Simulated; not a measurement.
# Cr2As2, LDA: a self-consistent calculation at fixed positions

Program: an electronic-structure code (development build), plane waves with its own PAW datasets. The cell is a known structure type with other elements put in, at an estimated volume. It was generated, and needn't be a real material.

## Input

Lengths are in Å, energies in eV and positions fractional. Keys for the starting density, mixing and convergence are left out.

```yaml
crystal:
  lattice:
    - [2.54432461, 2.54432461, 0.0]
    - [-2.54432461, 2.54432461, 0.0]
    - [0.0, 0.0, 5.08864922]
  atoms:
    - { symbol: Cr, position: [0.0, 0.0, 0.0], spin: 3.0 }
    - { symbol: Cr, position: [0.5, 0.5, 0.5], spin: 3.0 }
    - { symbol: As, position: [0.0, 0.0, 0.5] }
    - { symbol: As, position: [0.5, 0.5, 0.0] }
kpoints:
  mp_grid: { grid: [5, 5, 4], shift: [0.5, 0.5, 0.5] }
magnetization:
  spin_polarized: true
scf:
  occupations: { method: fermi_dirac }
hamiltonian:
  pseudopotentials: { kind: paw }
  xc: lda
basis:
  ecutwfc: 420
```

## Result

- Free energy: -16192.7804 eV per cell, -4048.1951 eV per atom (its zero depends on the PAW datasets)
- Energy extrapolated to zero smearing: -16192.7381 eV per cell
- Valence electrons: 58
- k-points at the start of the run: 12
- Spin: collinear
- Total spin moment of the cell: about 5.7 μB

Electrons near each atom are the smooth valence density's integral over a sphere (radii in Å: Cr 1.40, As 1.40). The spheres may overlap, only waves up to 11 Å⁻¹ are summed, and the values aren't ionic charges. The spin moments are the program's own, from other spheres that don't overlap.

| Atom | Electrons | Spin moment, μB |
|---|---|---|
| Cr 1 | 13.35 | 2.71 |
| Cr 2 | 13.35 | 2.71 |
| As 3 | 14.30 | -0.12 |
| As 4 | 14.30 | -0.12 |

Long-wave Fourier components of the smooth valence density, as the integral over the cell of the density times exp(-iG·r), in electrons:

| h k l | d, Å | Re | Im |
|---|---|---|---|
| 0 1 1 | 2.938 | -1.36 | 0.00 |
| 0 1 -1 | 2.938 | -1.36 | 0.00 |
| 1 0 1 | 2.938 | -1.36 | 0.00 |
| 1 0 -1 | 2.938 | -1.36 | 0.00 |
| 0 0 2 | 2.544 | 34.4 | 0.00 |
| 1 1 0 | 2.544 | 34.4 | 0.00 |
| 1 -1 0 | 2.544 | 34.4 | 0.00 |
| 0 2 0 | 1.799 | 24.5 | 0.00 |
| 1 1 2 | 1.799 | 24.5 | 0.00 |
| 1 1 -2 | 1.799 | 24.5 | 0.00 |
| 1 -1 2 | 1.799 | 24.5 | 0.00 |
| 1 -1 -2 | 1.799 | 24.5 | 0.00 |
| 2 0 0 | 1.799 | 24.5 | 0.00 |
| 0 1 3 | 1.534 | -1.07 | 0.00 |

This state isn't known to be the ground state.
